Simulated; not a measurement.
# Cd2In3S8, LDA: a self-consistent calculation at fixed positions

Program: an electronic-structure code (development build), plane waves with its own PAW datasets. The cell is a crystal's, with a point defect. It was generated, and needn't be a real material.

## Input

Lengths are in Å, energies in eV and positions fractional. Keys for the starting density, mixing and convergence are left out.

```yaml
crystal:
  lattice:
    - [-0.001364, 5.226571, 5.225023]
    - [5.281018, 0.005718, 5.217941]
    - [5.357659, 5.296131, -0.070923]
  atoms:
    - { symbol: Cd, position: [0.991378, 0.014396, 0.008979] }
    - { symbol: Cd, position: [0.235024, 0.255102, 0.245217] }
    - { symbol: In, position: [0.133992, 0.630584, 0.632538] }
    - { symbol: In, position: [0.617481, 0.628528, 0.148952] }
    - { symbol: In, position: [0.629668, 0.120776, 0.627783] }
    - { symbol: S, position: [0.385666, 0.374248, 0.393251] }
    - { symbol: S, position: [0.403428, 0.873798, 0.857581] }
    - { symbol: S, position: [0.391266, 0.388441, 0.834123] }
    - { symbol: S, position: [0.860623, 0.400778, 0.865871] }
    - { symbol: S, position: [0.854999, 0.379709, 0.37889] }
    - { symbol: S, position: [0.849274, 0.876526, 0.852734] }
    - { symbol: S, position: [0.361333, 0.853725, 0.393133] }
    - { symbol: S, position: [0.85728, 0.84987, 0.400802] }
kpoints:
  mp_grid: { grid: [3, 3, 3], shift: [0.0, 0.5, 0.5] }
magnetization:
  spin_polarized: true
scf:
  occupations: { method: fermi_dirac, width: 0.0796 }
hamiltonian:
  pseudopotentials: { kind: paw }
  xc: lda
total_charge: 1
basis:
  ecutwfc: 420
```

## Result

- Free energy: -39572.3698 eV per cell, -3044.0284 eV per atom (its zero depends on the PAW datasets)
- Energy extrapolated to zero smearing: -39572.2254 eV per cell
- Valence electrons: 126
- k-points at the start of the run: 14
- Spin: collinear, with every site's spin moment under 0.01 μB

Electrons near each atom are the smooth valence density's integral over a sphere (radii in Å: Cd 1.40, In 1.40, S 1.32). The spheres may overlap, only waves up to 11 Å⁻¹ are summed, and the values aren't ionic charges.

| Atom | Electrons |
|---|---|
| Cd 1 | 18.85 |
| Cd 2 | 18.89 |
| In 3 | 11.63 |
| In 4 | 11.53 |
| In 5 | 11.68 |
| S 6 | 5.28 |
| S 7 | 5.12 |
| S 8 | 5.20 |
| S 9 | 5.13 |
| S 10 | 5.28 |
| S 11 | 5.38 |
| S 12 | 5.28 |
| S 13 | 5.09 |

Long-wave Fourier components of the smooth valence density, as its integral over the cell times exp(-iG·r), in electrons:

| h k l | d, Å | Re | Im |
|---|---|---|---|
| 0 0 1 | 6.178 | 6.30 | -8.31 |
| 1 0 0 | 6.071 | 8.46 | -6.97 |
| 1 1 1 | 6.069 | -11.6 | -7.36 |
| 0 1 0 | 6.061 | 8.06 | -9.05 |
| 0 1 1 | 5.319 | 0.67 | 7.82 |
| 1 0 1 | 5.258 | 1.36 | 7.90 |
| 1 1 0 | 5.256 | 0.84 | 8.56 |
| 1 0 -1 | 3.766 | 22.2 | 2.74 |
| 1 1 2 | 3.766 | 39.7 | -0.95 |
| 0 1 -1 | 3.740 | 22.1 | -3.40 |
| 1 -1 0 | 3.713 | 21.4 | 4.93 |
| 1 2 1 | 3.712 | 38.6 | -4.53 |
| 2 1 1 | 3.695 | 39.1 | 3.82 |
| 0 1 2 | 3.230 | 20.7 | 13.8 |

This state isn't known to be the ground state.
